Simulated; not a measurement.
# Mg8O7, r2SCAN: a self-consistent calculation at fixed positions

Program: an electronic-structure code (development build), plane waves with its own PAW datasets. The cell is a crystal's, with a point defect. It was generated, and needn't be a real material.

## Input

Lengths are in Å, energies in eV and positions fractional. Keys for the starting density, mixing and convergence are left out.

```yaml
crystal:
  lattice:
    - [0.0, 4.17572101, 4.17572101]
    - [4.17572101, 0.0, 4.17572101]
    - [4.17572101, 4.17572101, 0.0]
  atoms:
    - { symbol: Mg, position: [0.0, 0.0, 0.0] }
    - { symbol: Mg, position: [0.0, 0.0, 0.5], spin: 0.1667 }
    - { symbol: Mg, position: [0.0, 0.5, 0.0], spin: 0.1667 }
    - { symbol: Mg, position: [0.0, 0.5, 0.5], spin: 0.1667 }
    - { symbol: Mg, position: [0.5, 0.0, 0.0], spin: 0.1667 }
    - { symbol: Mg, position: [0.5, 0.0, 0.5], spin: 0.1667 }
    - { symbol: Mg, position: [0.5, 0.5, 0.0], spin: 0.1667 }
    - { symbol: Mg, position: [0.5, 0.5, 0.5] }
    - { symbol: O, position: [0.25, 0.25, 0.25] }
    - { symbol: O, position: [0.25, 0.25, 0.75] }
    - { symbol: O, position: [0.25, 0.75, 0.25] }
    - { symbol: O, position: [0.25, 0.75, 0.75] }
    - { symbol: O, position: [0.75, 0.25, 0.25] }
    - { symbol: O, position: [0.75, 0.25, 0.75] }
    - { symbol: O, position: [0.75, 0.75, 0.25] }
kpoints:
  mp_grid: { grid: [4, 4, 4], shift: [0.0, 0.0, 0.0] }
magnetization:
  spin_polarized: true
scf:
  occupations: { method: fermi_dirac }
hamiltonian:
  pseudopotentials: { kind: paw }
  xc: r2scan
basis:
  ecutwfc: 500
total_charge: 1
```

## Result

- Free energy: -19423.6159 eV per cell, -1294.9077 eV per atom (its zero depends on the PAW datasets)
- Energy extrapolated to zero smearing: -19423.6119 eV per cell
- Valence electrons: 121
- k-points at the start of the run: 8
- Spin: collinear
- Total spin moment of the cell: about 1.0 μB

Electrons near each atom are the smooth valence density's integral over a sphere (radii in Å: Mg 1.40, O 0.95). The spheres may overlap, only waves up to 11 Å⁻¹ are summed, and the values aren't ionic charges. The spin moments are the program's own, from other spheres that don't overlap.

| Atom | Electrons | Spin moment, μB |
|---|---|---|
| Mg 1 | 9.79 | 0.00 |
| Mg 2 | 9.63 | 0.01 |
| Mg 3 | 9.63 | 0.01 |
| Mg 4 | 9.63 | 0.01 |
| Mg 5 | 9.63 | 0.01 |
| Mg 6 | 9.63 | 0.01 |
| Mg 7 | 9.63 | 0.01 |
| Mg 8 | 9.79 | 0.00 |
| O 9 | 5.83 | 0.00 |
| O 10 | 5.81 | 0.04 |
| O 11 | 5.81 | 0.04 |
| O 12 | 5.81 | 0.04 |
| O 13 | 5.81 | 0.04 |
| O 14 | 5.81 | 0.04 |
| O 15 | 5.81 | 0.04 |

Long-wave Fourier components of the smooth valence density, as its integral over the cell times exp(-iG·r), in electrons:

| h k l | d, Å | Re | Im |
|---|---|---|---|
| 0 0 1 | 4.822 | 0.00 | -5.64 |
| 0 1 0 | 4.822 | 0.00 | -5.64 |
| 1 0 0 | 4.822 | 0.00 | -5.64 |
| 1 1 1 | 4.822 | 0.00 | 5.64 |
| 0 1 1 | 4.176 | 5.37 | 0.00 |
| 1 0 1 | 4.176 | 5.37 | 0.00 |
| 1 1 0 | 4.176 | 5.37 | 0.00 |
| 1 2 1 | 2.953 | -4.50 | 0.00 |
| 2 1 1 | 2.953 | -4.50 | 0.00 |
| 0 1 -1 | 2.953 | -4.50 | 0.00 |
| 1 0 -1 | 2.953 | -4.50 | 0.00 |
| 1 1 2 | 2.953 | -4.50 | 0.00 |
| 1 -1 0 | 2.953 | -4.50 | 0.00 |
| 0 1 2 | 2.518 | 0.00 | 3.98 |

This state isn't known to be the ground state.
